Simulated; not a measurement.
# P2Eu2Au, PBE +U: a self-consistent calculation at fixed positions

Program: an electronic-structure code (development build), plane waves with its own PAW datasets. The cell is a crystal's, with a point defect. It was generated, and needn't be a real material.

## Input

Lengths are in Å, energies in eV and positions fractional. Keys for the starting density, mixing and convergence are left out.

```yaml
crystal:
  lattice:
    - [4.385854, 0.025708, 0.008101]
    - [-2.170663, 3.687677, 0.115276]
    - [0.015511, 0.263816, 8.060419]
  atoms:
    - { symbol: P, position: [0.410566, 0.683133, 0.248657] }
    - { symbol: P, position: [0.717092, 0.422289, 0.753919] }
    - { symbol: Eu, position: [0.026801, 0.022165, 0.010385] }
    - { symbol: Eu, position: [0.016459, 0.982874, 0.52961] }
    - { symbol: Au, position: [0.646294, 0.359632, 0.253312] }
kpoints:
  mp_grid: { grid: [5, 5, 3], shift: [0.5, 0.5, 0.5] }
magnetization:
  spin_polarized: true
scf:
  occupations: { method: fermi_dirac }
hamiltonian:
  pseudopotentials: { kind: paw }
  xc: pbe
  hubbard:
    projectors: all-electron-ortho-atomic
    sites: [{ species: Eu, l: f, u_eff: 3.77 }]
basis:
  ecutwfc: 420
```

## Result

- Free energy: -32196.5434 eV per cell, -6439.3087 eV per atom (its zero depends on the PAW datasets)
- Energy extrapolated to zero smearing: -32196.4852 eV per cell
- Valence electrons: 63
- k-points at the start of the run: 38
- Spin: collinear
- Total spin moment of the cell: about 13.3 μB

Electrons near each atom are the smooth valence density's integral over a sphere (radii in Å: P 1.39, Eu 1.40, Au 1.40). The spheres may overlap, only waves up to 11 Å⁻¹ are summed, and the values aren't ionic charges. The spin moments are the program's own, from other spheres that don't overlap.

| Atom | Electrons | Spin moment, μB |
|---|---|---|
| P 1 | 5.01 | -0.04 |
| P 2 | 4.33 | -0.31 |
| Eu 3 | 14.81 | 6.77 |
| Eu 4 | 14.82 | 6.67 |
| Au 5 | 18.17 | -0.02 |

Long-wave Fourier components of the smooth valence density, as its integral over the cell times exp(-iG·r), in electrons:

| h k l | d, Å | Re | Im |
|---|---|---|---|
| 0 0 1 | 8.048 | 0.02 | -15.7 |
| 0 0 2 | 4.024 | 2.92 | -5.27 |
| 1 0 0 | 3.791 | 11.7 | 9.16 |
| 1 -1 0 | 3.752 | 18.5 | -16.2 |
| 0 1 0 | 3.695 | 10.5 | -9.70 |
| 1 0 1 | 3.478 | 7.04 | 9.88 |
| 0 1 1 | 3.443 | -6.87 | 5.98 |
| 1 -1 -1 | 3.441 | 8.09 | -1.69 |
| 1 0 -1 | 3.383 | -6.65 | -11.4 |
| 1 -1 1 | 3.362 | -7.23 | 5.92 |
| 0 1 -1 | 3.278 | 7.34 | -10.5 |
| 0 1 2 | 2.814 | 27.1 | 2.51 |
| 1 0 2 | 2.810 | 24.8 | -16.5 |
| 1 -1 -2 | 2.787 | 20.7 | 13.0 |

This state isn't known to be the ground state.
